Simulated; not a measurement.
# GeCu2Se4Cd, r2SCAN: a self-consistent calculation at fixed positions

Program: an electronic-structure code (development build), plane waves with its own PAW datasets. The cell is a slab in vacuum. It was generated, and needn't be a real material.

## Input

Lengths are in Å, energies in eV and positions fractional. Keys for the starting density, mixing and convergence are left out.

```yaml
crystal:
  lattice:
    - [5.823152, 0.0, 0.0]
    - [3.22569, 6.123871, 0.0]
    - [0.0, 0.0, 21.7762556]
  atoms:
    - { symbol: Ge, position: [0.475669, 0.043321, 0.41923815] }
    - { symbol: Cu, position: [0.570561, 0.816124, 0.59564216] }
    - { symbol: Cu, position: [0.180948, 0.630779, 0.49055617] }
    - { symbol: Se, position: [0.384447, 0.754559, 0.40435785] }
    - { symbol: Se, position: [0.099548, 0.363223, 0.43833424] }
    - { symbol: Se, position: [0.751999, 0.933784, 0.51068032] }
    - { symbol: Se, position: [0.400108, 0.543473, 0.56981762] }
    - { symbol: Cd, position: [0.841354, 0.244517, 0.53899062] }
kpoints:
  mp_grid: { grid: [4, 3, 1], shift: [0.0, 0.5, 0.0] }
magnetization:
  spin_polarized: false
scf:
  occupations: { method: fermi_dirac }
hamiltonian:
  pseudopotentials: { kind: paw }
  xc: r2scan
basis:
  ecutwfc: 500
```

## Result

- Free energy: -47744.5453 eV per cell, -5968.0682 eV per atom (its zero depends on the PAW datasets)
- Energy extrapolated to zero smearing: -47744.4998 eV per cell
- Valence electrons: 136
- k-points at the start of the run: 7
- Spin: not polarised

Electrons near each atom are the smooth valence density's integral over a sphere (radii in Å: Ge 1.40, Cu 1.40, Se 1.40, Cd 1.40). The spheres may overlap, only waves up to 11 Å⁻¹ are summed, and the values aren't ionic charges.

| Atom | Electrons |
|---|---|
| Ge 1 | 12.94 |
| Cu 2 | 18.12 |
| Cu 3 | 18.90 |
| Se 4 | 14.95 |
| Se 5 | 15.01 |
| Se 6 | 15.16 |
| Se 7 | 15.30 |
| Cd 8 | 18.68 |

Long-wave Fourier components of the smooth valence density, as its integral over the cell times exp(-iG·r), in electrons:

| h k l | d, Å | Re | Im |
|---|---|---|---|
| 0 0 1 | 21.776 | -124 | 0.37 |
| 0 0 2 | 10.888 | 91.0 | -1.35 |
| 0 0 3 | 7.259 | -48.6 | 3.09 |
| 0 1 0 | 6.124 | -2.19 | 21.2 |
| 0 1 1 | 5.895 | -0.67 | -19.8 |
| 0 1 -1 | 5.895 | 6.59 | -14.4 |
| 0 0 4 | 5.444 | 9.24 | -5.27 |
| 1 1 0 | 5.361 | -0.49 | 0.97 |
| 0 1 2 | 5.338 | 1.06 | 11.3 |
| 0 1 -2 | 5.338 | -10.7 | 2.36 |
| 1 1 1 | 5.205 | -1.13 | 2.27 |
| 1 1 -1 | 5.205 | -0.80 | -11.5 |
| 1 0 0 | 5.152 | -21.1 | -7.36 |
| 1 0 1 | 5.014 | 0.02 | 1.40 |

This state isn't known to be the ground state.
